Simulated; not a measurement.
# Mn2Hg2, PBE: a self-consistent calculation at fixed positions

Program: an electronic-structure code (development build), plane waves with its own PAW datasets. The cell is a known structure type with other elements put in, at an estimated volume. It was generated, and needn't be a real material.

## Input

Lengths are in Å, energies in eV and positions fractional. Keys for the starting density, mixing and convergence are left out.

```yaml
crystal:
  lattice:
    - [3.05186, 0.0, 0.0]
    - [0.0, 6.10372, 0.0]
    - [0.0, 0.0, 3.210332]
  atoms:
    - { symbol: Mn, position: [0.5, 0.25, 0.5], spin: 2.52, spin_axis: [0.0, 0.0, 1.0] }
    - { symbol: Hg, position: [0.0, 0.0, 0.0] }
    - { symbol: Mn, position: [0.5, 0.75, 0.5], spin: 2.52, spin_axis: [0.3311, 0.0, -0.9436] }
    - { symbol: Hg, position: [0.0, 0.5, 0.0] }
kpoints:
  mp_grid: { grid: [6, 3, 6], shift: [0.5, 0.5, 0.5] }
magnetization:
  noncollinear: true
  spin_orbit: false
scf:
  occupations: { method: methfessel_paxton, width: 0.1193 }
hamiltonian:
  pseudopotentials: { kind: paw }
  xc: pbe
basis:
  ecutwfc: 420
```

## Result

The moments were held by a constraint that the input above leaves out: spin_locking {"lock_directions": true}.

- Free energy: -35422.4721 eV per cell, -8855.6180 eV per atom (its zero depends on the PAW datasets)
- Energy extrapolated to zero smearing: -35422.4724 eV per cell
- Valence electrons: 70
- k-points at the start of the run: 18
- Spin: spinor wavefunctions
- Total spin moment of the cell: about (1.1, 0.0, 0.2) μB

Electrons near each atom are the smooth valence density's integral over a sphere (radii in Å: Mn 1.40, Hg 1.40). The spheres may overlap, only waves up to 11 Å⁻¹ are summed, and the values aren't ionic charges. The spin moments are the program's own, under a smooth weight round each atom that overlaps its neighbours', so an atom can show some of a neighbour's spin and they needn't add up to the total.

| Atom | Electrons | Spin moment (x, y, z), μB |
|---|---|---|
| Mn 1 | 14.51 | 0.00, 0.00, 3.11 |
| Hg 2 | 18.97 | 0.01, 0.00, 0.00 |
| Mn 3 | 14.51 | 1.03, 0.00, -2.94 |
| Hg 4 | 18.97 | 0.01, 0.00, 0.00 |

Long-wave Fourier components of the smooth valence density, as its integral over the cell times exp(-iG·r), in electrons:

| h k l | d, Å | Re | Im |
|---|---|---|---|
| 0 0 1 | 3.210 | 4.67 | 0.00 |
| 0 2 0 | 3.052 | 4.27 | 0.00 |
| 1 0 0 | 3.052 | 4.31 | 0.00 |
| 0 2 1 | 2.212 | 34.4 | 0.00 |
| 0 2 -1 | 2.212 | 34.4 | 0.00 |
| 1 0 1 | 2.212 | 34.4 | 0.00 |
| 1 0 -1 | 2.212 | 34.4 | 0.00 |
| 1 2 0 | 2.158 | 33.5 | 0.00 |
| 1 -2 0 | 2.158 | 33.5 | 0.00 |
| 1 2 1 | 1.791 | -0.66 | 0.00 |
| 1 2 -1 | 1.791 | -0.66 | 0.00 |
| 1 -2 1 | 1.791 | -0.66 | 0.00 |
| 1 -2 -1 | 1.791 | -0.66 | 0.00 |
| 0 0 2 | 1.605 | 21.8 | 0.00 |
